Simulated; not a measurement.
# Br2N2Hf2Au3Cd3Ce3, PBE: a self-consistent calculation at fixed positions

Program: an electronic-structure code (development build), plane waves with its own PAW datasets. The cell is a stack of two films. It was generated, and needn't be a real material.

## Input

Lengths are in Å, energies in eV and positions fractional. Keys for the starting density, mixing and convergence are left out.

```yaml
crystal:
  lattice:
    - [8.350992, -0.022922, -0.011853]
    - [-0.011433, 4.150747, 0.04854]
    - [-0.015507, 0.127317, 10.90434]
  atoms:
    - { symbol: Br, position: [0.059911, 0.957935, 0.264982] }
    - { symbol: Br, position: [0.430165, 0.552305, 0.088352] }
    - { symbol: "N", position: [0.686764, 0.016944, 0.250549] }
    - { symbol: "N", position: [0.803403, 0.543427, 0.070238] }
    - { symbol: Hf, position: [0.855069, 0.062584, 0.081016] }
    - { symbol: Hf, position: [0.672395, 0.539347, 0.241071] }
    - { symbol: Au, position: [0.182539, 0.202619, 0.894233] }
    - { symbol: Cd, position: [0.295832, 0.710769, 0.760965] }
    - { symbol: Cd, position: [0.810541, 0.721801, 0.422532] }
    - { symbol: Cd, position: [0.943279, 0.691808, 0.878515] }
    - { symbol: Au, position: [0.168213, 0.679318, 0.477478] }
    - { symbol: Au, position: [0.701732, 0.74367, 0.676158] }
    - { symbol: Ce, position: [0.474894, 0.208769, 0.509289] }
    - { symbol: Ce, position: [0.968637, 0.210934, 0.633909] }
    - { symbol: Ce, position: [0.604575, 0.235231, 0.897496] }
kpoints:
  mp_grid: { grid: [2, 4, 2], shift: [0.0, 0.5, 0.0] }
magnetization:
  spin_polarized: false
scf:
  occupations: { method: fermi_dirac }
  lower_state_search: "off"
hamiltonian:
  pseudopotentials: { kind: paw }
  xc: pbe
basis:
  ecutwfc: 420
```

## Result

- Free energy: -121721.0847 eV per cell, -8114.7390 eV per atom (its zero depends on the PAW datasets)
- Energy extrapolated to zero smearing: -121720.5617 eV per cell
- Valence electrons: 229
- k-points at the start of the run: 8
- Spin: not polarised

Electrons near each atom are the smooth valence density's integral over a sphere (radii in Å: Br 1.40, N 1.02, Hf 1.40, Au 1.40, Cd 1.40, Ce 1.40). The spheres may overlap, only waves up to 11 Å⁻¹ are summed, and the values aren't ionic charges.

| Atom | Electrons |
|---|---|
| Br 1 | 6.12 |
| Br 2 | 6.14 |
| N 3 | 4.91 |
| N 4 | 4.93 |
| Hf 5 | 24.23 |
| Hf 6 | 24.45 |
| Au 7 | 17.81 |
| Cd 8 | 18.74 |
| Cd 9 | 18.96 |
| Cd 10 | 18.83 |
| Au 11 | 17.80 |
| Au 12 | 17.84 |
| Ce 13 | 9.20 |
| Ce 14 | 9.27 |
| Ce 15 | 9.31 |

Long-wave Fourier components of the smooth valence density, as its integral over the cell times exp(-iG·r), in electrons:

| h k l | d, Å | Re | Im |
|---|---|---|---|
| 0 0 1 | 10.902 | 9.43 | 9.94 |
| 1 0 0 | 8.351 | 25.2 | 42.8 |
| 1 0 -1 | 6.638 | -30.6 | 1.45 |
| 1 0 1 | 6.621 | 52.6 | 14.4 |
| 0 0 2 | 5.451 | -2.20 | 11.3 |
| 1 0 -2 | 4.570 | -4.04 | -23.9 |
| 1 0 2 | 4.559 | 50.9 | 2.59 |
| 2 0 0 | 4.175 | -44.6 | -0.77 |
| 0 1 0 | 4.150 | -11.7 | 40.1 |
| 0 1 1 | 3.909 | 4.90 | -26.5 |
| 2 0 -1 | 3.903 | 14.7 | 13.7 |
| 2 0 1 | 3.896 | 1.01 | 22.9 |
| 0 1 -1 | 3.849 | 21.9 | -34.9 |
| 1 -1 0 | 3.724 | 30.3 | -11.3 |

This state isn't known to be the ground state.
